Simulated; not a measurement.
# Tm2Ti2Ge2, PBE: a self-consistent calculation at fixed positions

Program: an electronic-structure code (development build), plane waves with its own PAW datasets. The cell is a known structure type with other elements put in, at an estimated volume. It was generated, and needn't be a real material.

## Input

Lengths are in Å, energies in eV and positions fractional. Keys for the starting density, mixing and convergence are left out.

```yaml
crystal:
  lattice:
    - [0.0, 4.13550964, 0.0]
    - [4.13550964, 0.0, 0.0]
    - [2.06775432, 2.06775432, -7.11759875]
  atoms:
    - { symbol: Tm, position: [0.5829, 0.5829, 0.8342], spin: 2.0 }
    - { symbol: Tm, position: [0.3329, 0.8329, 0.3342], spin: 2.0 }
    - { symbol: Ti, position: [0.1686, 0.1686, 0.6628], spin: 1.0 }
    - { symbol: Ti, position: [0.9186, 0.4186, 0.1628], spin: 1.0 }
    - { symbol: Ge, position: [0.0, 0.0, 0.0] }
    - { symbol: Ge, position: [0.75, 0.25, 0.5] }
kpoints:
  mp_grid: { grid: [5, 5, 3], shift: [0.5, 0.5, 0.5] }
magnetization:
  spin_polarized: true
scf:
  occupations: { method: cold, width: 0.0154 }
hamiltonian:
  pseudopotentials: { kind: paw }
  xc: pbe
basis:
  ecutwfc: 420
```

## Result

- Free energy: -39413.2152 eV per cell, -6568.8692 eV per atom (its zero depends on the PAW datasets)
- Energy extrapolated to zero smearing: -39413.2151 eV per cell
- Valence electrons: 98
- k-points at the start of the run: 38 (the crystal's symmetry wasn't imposed)
- Spin: collinear
- Total spin moment of the cell: about 1.8 μB

Electrons near each atom are the smooth valence density's integral over a sphere (radii in Å: Tm 1.40, Ti 1.40, Ge 1.40). The spheres may overlap, only waves up to 11 Å⁻¹ are summed, and the values aren't ionic charges. The spin moments are the program's own, from other spheres that don't overlap.

| Atom | Electrons | Spin moment, μB |
|---|---|---|
| Tm 1 | 20.92 | 1.33 |
| Tm 2 | 20.92 | 1.33 |
| Ti 3 | 11.20 | -0.26 |
| Ti 4 | 11.20 | -0.26 |
| Ge 5 | 13.48 | 0.01 |
| Ge 6 | 13.48 | 0.01 |

Long-wave Fourier components of the smooth valence density, as its integral over the cell times exp(-iG·r), in electrons:

| h k l | d, Å | Re | Im |
|---|---|---|---|
| 0 1 0 | 3.971 | 1.08 | 1.49 |
| 1 0 0 | 3.971 | -1.49 | 1.08 |
| 0 1 1 | 3.971 | 1.08 | -1.49 |
| 1 0 1 | 3.971 | -1.49 | -1.08 |
| 0 0 2 | 3.559 | -3.12 | 15.2 |
| 0 1 -1 | 3.118 | -14.0 | 18.6 |
| 1 0 -1 | 3.118 | 18.6 | 14.0 |
| 0 1 2 | 3.118 | -14.0 | -18.6 |
| 1 0 2 | 3.118 | 18.6 | -14.0 |
| 1 1 0 | 2.705 | 26.2 | -36.8 |
| 1 -1 1 | 2.705 | 26.2 | 36.8 |
| 1 -1 -1 | 2.705 | 26.2 | -36.8 |
| 1 1 2 | 2.705 | 26.2 | 36.8 |
| 0 1 -2 | 2.345 | 34.5 | -11.2 |

This state isn't known to be the ground state. An open f shell has many self-consistent states, and a run often ends in a higher one.
